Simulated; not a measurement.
# Au3Cd3I3, PBE: a self-consistent calculation at fixed positions

Program: an electronic-structure code (development build), plane waves with its own PAW datasets. The cell is a known structure type with other elements put in, at an estimated volume. It was generated, and needn't be a real material.

## Input

Lengths are in Å, energies in eV and positions fractional. Keys for the starting density, mixing and convergence are left out.

```yaml
crystal:
  lattice:
    - [8.23462, 0.0, 0.0]
    - [-4.11731, 7.13139, 0.0]
    - [0.0, 0.0, 4.312471]
  atoms:
    - { symbol: Au, position: [0.0, 0.0, 0.0] }
    - { symbol: Cd, position: [0.7487, 0.0, 0.5] }
    - { symbol: Cd, position: [0.2513, 0.2513, 0.5] }
    - { symbol: Cd, position: [0.0, 0.7487, 0.5] }
    - { symbol: Au, position: [0.3333, 0.6667, 0.5] }
    - { symbol: Au, position: [0.6667, 0.3333, 0.5] }
    - { symbol: I, position: [0.40834, 0.0, 0.0] }
    - { symbol: I, position: [0.59166, 0.59166, 0.0] }
    - { symbol: I, position: [0.0, 0.40834, 0.0] }
kpoints:
  mp_grid: { grid: [3, 3, 4], shift: [0.0, 0.0, 0.0] }
magnetization:
  spin_polarized: false
scf:
  occupations: { method: fermi_dirac }
  lower_state_search: "off"
hamiltonian:
  pseudopotentials: { kind: paw }
  xc: pbe
basis:
  ecutwfc: 420
```

## Result

- Free energy: -86748.7871 eV per cell, -9638.7541 eV per atom (its zero depends on the PAW datasets)
- Energy extrapolated to zero smearing: -86748.6999 eV per cell
- Valence electrons: 168
- k-points at the start of the run: 12
- Spin: not polarised

Electrons near each atom are the smooth valence density's integral over a sphere (radii in Å: Au 1.40, Cd 1.40, I 1.40). The spheres may overlap, only waves up to 11 Å⁻¹ are summed, and the values aren't ionic charges.

| Atom | Electrons |
|---|---|
| Au 1 | 17.71 |
| Cd 2 | 18.54 |
| Cd 3 | 18.54 |
| Cd 4 | 18.54 |
| Au 5 | 17.61 |
| Au 6 | 17.61 |
| I 7 | 14.97 |
| I 8 | 14.97 |
| I 9 | 14.97 |

Long-wave Fourier components of the smooth valence density, as its integral over the cell times exp(-iG·r), in electrons:

| h k l | d, Å | Re | Im |
|---|---|---|---|
| 1 -1 0 | 7.131 | 7.73 | 0.00 |
| 1 0 0 | 7.131 | 7.75 | 0.00 |
| 0 1 0 | 7.131 | 7.75 | 0.00 |
| 0 0 1 | 4.312 | -24.7 | 0.00 |
| 2 -1 0 | 4.117 | 11.6 | -6.81 |
| 1 -2 0 | 4.117 | 11.6 | 6.81 |
| 1 1 0 | 4.117 | 11.6 | 6.81 |
| 1 -1 1 | 3.690 | 4.47 | 0.00 |
| 1 -1 -1 | 3.690 | 4.47 | 0.00 |
| 1 0 1 | 3.690 | 4.46 | 0.00 |
| 1 0 -1 | 3.690 | 4.46 | 0.00 |
| 0 1 1 | 3.690 | 4.46 | 0.00 |
| 0 1 -1 | 3.690 | 4.46 | 0.00 |
| 2 -2 0 | 3.566 | 6.06 | 0.00 |

This state isn't known to be the ground state.
